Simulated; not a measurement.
# Si2Tm2Cu2, PBE +U: a self-consistent calculation at fixed positions

Program: an electronic-structure code (development build), plane waves with its own PAW datasets. The cell is strained, with displaced atoms. It was generated, and needn't be a real material.

## Input

Lengths are in Å, energies in eV and positions fractional. Keys for the starting density, mixing and convergence are left out.

```yaml
crystal:
  lattice:
    - [4.221407, -0.005899, 0.157745]
    - [-2.115812, 3.589993, -0.069515]
    - [0.273669, 0.018746, 7.382314]
  atoms:
    - { symbol: Si, position: [0.322597, 0.669903, 0.745186] }
    - { symbol: Si, position: [0.666688, 0.335847, 0.244765] }
    - { symbol: Tm, position: [0.00255, 0.999552, 0.998668], spin: 2.0 }
    - { symbol: Tm, position: [0.999663, 0.99423, 0.498834], spin: -2.0 }
    - { symbol: Cu, position: [0.318553, 0.668283, 0.251619], spin: 1.0 }
    - { symbol: Cu, position: [0.67834, 0.33486, 0.751076], spin: -1.0 }
kpoints:
  mp_grid: { grid: [5, 5, 3], shift: [0.5, 0.5, 0.0] }
magnetization:
  spin_polarized: true
scf:
  occupations: { method: fermi_dirac }
hamiltonian:
  pseudopotentials: { kind: paw }
  xc: pbe
  hubbard:
    projectors: all-electron-ortho-atomic
    sites:
      - { species: Cu, l: d, u_eff: 4.43 }
      - { species: Tm, l: f, u_eff: 3.41 }
basis:
  ecutwfc: 420
```

## Result

- Free energy: -40345.9811 eV per cell, -6724.3302 eV per atom (its zero depends on the PAW datasets)
- Energy extrapolated to zero smearing: -40345.8843 eV per cell
- Valence electrons: 92
- k-points at the start of the run: 38
- Spin: collinear
- Total spin moment of the cell: about 0.0 μB

Electrons near each atom are the smooth valence density's integral over a sphere (radii in Å: Si 1.40, Tm 1.40, Cu 1.40). The spheres may overlap, only waves up to 11 Å⁻¹ are summed, and the values aren't ionic charges. The spin moments are the program's own, from other spheres that don't overlap.

| Atom | Electrons | Spin moment, μB |
|---|---|---|
| Si 1 | 3.46 | 0.00 |
| Si 2 | 3.45 | 0.00 |
| Tm 3 | 20.84 | 1.53 |
| Tm 4 | 20.84 | -1.54 |
| Cu 5 | 18.80 | 0.00 |
| Cu 6 | 18.80 | 0.00 |

Long-wave Fourier components of the smooth valence density, as its integral over the cell times exp(-iG·r), in electrons:

| h k l | d, Å | Re | Im |
|---|---|---|---|
| 0 0 1 | 7.367 | -0.05 | 0.02 |
| 0 0 2 | 3.683 | -0.28 | 0.85 |
| 1 -1 0 | 3.638 | 14.8 | -1.38 |
| 1 0 0 | 3.628 | 19.6 | -0.43 |
| 0 1 0 | 3.587 | 17.1 | 0.86 |
| 1 -1 1 | 3.344 | 22.6 | 0.33 |
| 1 0 1 | 3.344 | -25.0 | -0.14 |
| 0 1 1 | 3.232 | 23.8 | -1.05 |
| 0 1 -1 | 3.218 | -23.7 | -0.65 |
| 1 -1 -1 | 3.185 | -22.4 | -0.42 |
| 1 0 -1 | 3.172 | 24.8 | 0.18 |
| 1 0 2 | 2.675 | 41.8 | 0.24 |
| 1 -1 2 | 2.672 | 45.6 | -0.17 |
| 0 1 2 | 2.577 | 42.5 | 0.67 |

This state isn't known to be the ground state. An open f shell has many self-consistent states, and a run often ends in a higher one.
